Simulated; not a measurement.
# Sr2BO2Cl2, a composed functional: a self-consistent calculation at fixed positions

Program: an electronic-structure code (development build), plane waves with its own PAW datasets. The cell is a known structure type with other elements put in, then strained and with its atoms displaced. It was generated, and needn't be a real material.

## Input

Lengths are in Å, energies in eV and positions fractional. Keys for the starting density, mixing and convergence are left out.

```yaml
crystal:
  lattice:
    - [-0.008704, 3.913513, 0.075565]
    - [3.959664, -0.008704, 0.062274]
    - [1.85314, 1.803955, -7.634108]
  atoms:
    - { symbol: Sr, position: [0.316448, 0.363132, 0.225255] }
    - { symbol: Sr, position: [0.633113, 0.62966, 0.770073] }
    - { symbol: B, position: [0.004423, 0.996509, 0.992309] }
    - { symbol: O, position: [0.484125, 0.002645, 0.990708] }
    - { symbol: O, position: [0.005501, 0.507504, 0.978642] }
    - { symbol: Cl, position: [0.187022, 0.113693, 0.649322] }
    - { symbol: Cl, position: [0.804603, 0.813462, 0.379441] }
kpoints:
  mp_grid: { grid: [3, 3, 2], shift: [0, 0, 0] }
magnetization:
  spin_polarized: false
scf:
  occupations: { method: gaussian, width: 0.0132 }
hamiltonian:
  pseudopotentials: { kind: paw }
  xc:
    exchange: pbe
    correlation: pbe
    exx: { coeff: 0.15, omega: 0.307 }
basis:
  ecutwfc: 420
```

## Result

The hybrid ran on the mesh above. Its free energy and density were then corrected to a 5×5×3 mesh, by adding the change that a PBE run showed between the two meshes.

- Free energy: -10548.0657 eV per cell, -1506.8665 eV per atom (its zero depends on the PAW datasets)
- Valence electrons: 49
- k-points at the start of the run: 10
- Spin: not polarised

Electrons near each atom are the smooth valence density's integral over a sphere (radii in Å: Sr 1.40, B 1.15, O 0.95, Cl 1.28). The spheres may overlap, only waves up to 11 Å⁻¹ are summed, and the values aren't ionic charges.

| Atom | Electrons |
|---|---|
| Sr 1 | 8.04 |
| Sr 2 | 8.13 |
| B 3 | 2.21 |
| O 4 | 5.59 |
| O 5 | 5.60 |
| Cl 6 | 6.32 |
| Cl 7 | 6.29 |

Long-wave Fourier components of the smooth valence density, as its integral over the cell times exp(-iG·r), in electrons:

| h k l | d, Å | Re | Im |
|---|---|---|---|
| 0 0 1 | 7.696 | 8.27 | 2.08 |
| 0 1 0 | 3.863 | -1.02 | 1.32 |
| 0 0 2 | 3.848 | -0.83 | 1.95 |
| 1 0 0 | 3.826 | -1.41 | -1.63 |
| 0 1 1 | 3.804 | -6.23 | -0.26 |
| 1 0 1 | 3.756 | -4.65 | -2.38 |
| 0 1 -1 | 3.183 | 0.38 | -1.84 |
| 1 0 -1 | 3.170 | 1.41 | -0.76 |
| 0 1 2 | 3.087 | -1.05 | -0.61 |
| 1 0 2 | 3.054 | -3.16 | 1.74 |
| 1 -1 0 | 2.790 | 6.77 | -0.70 |
| 1 1 1 | 2.775 | 6.22 | 1.76 |
| 1 1 0 | 2.653 | -12.4 | -1.16 |
| 1 -1 -1 | 2.627 | -12.2 | 0.72 |

This state isn't known to be the ground state.
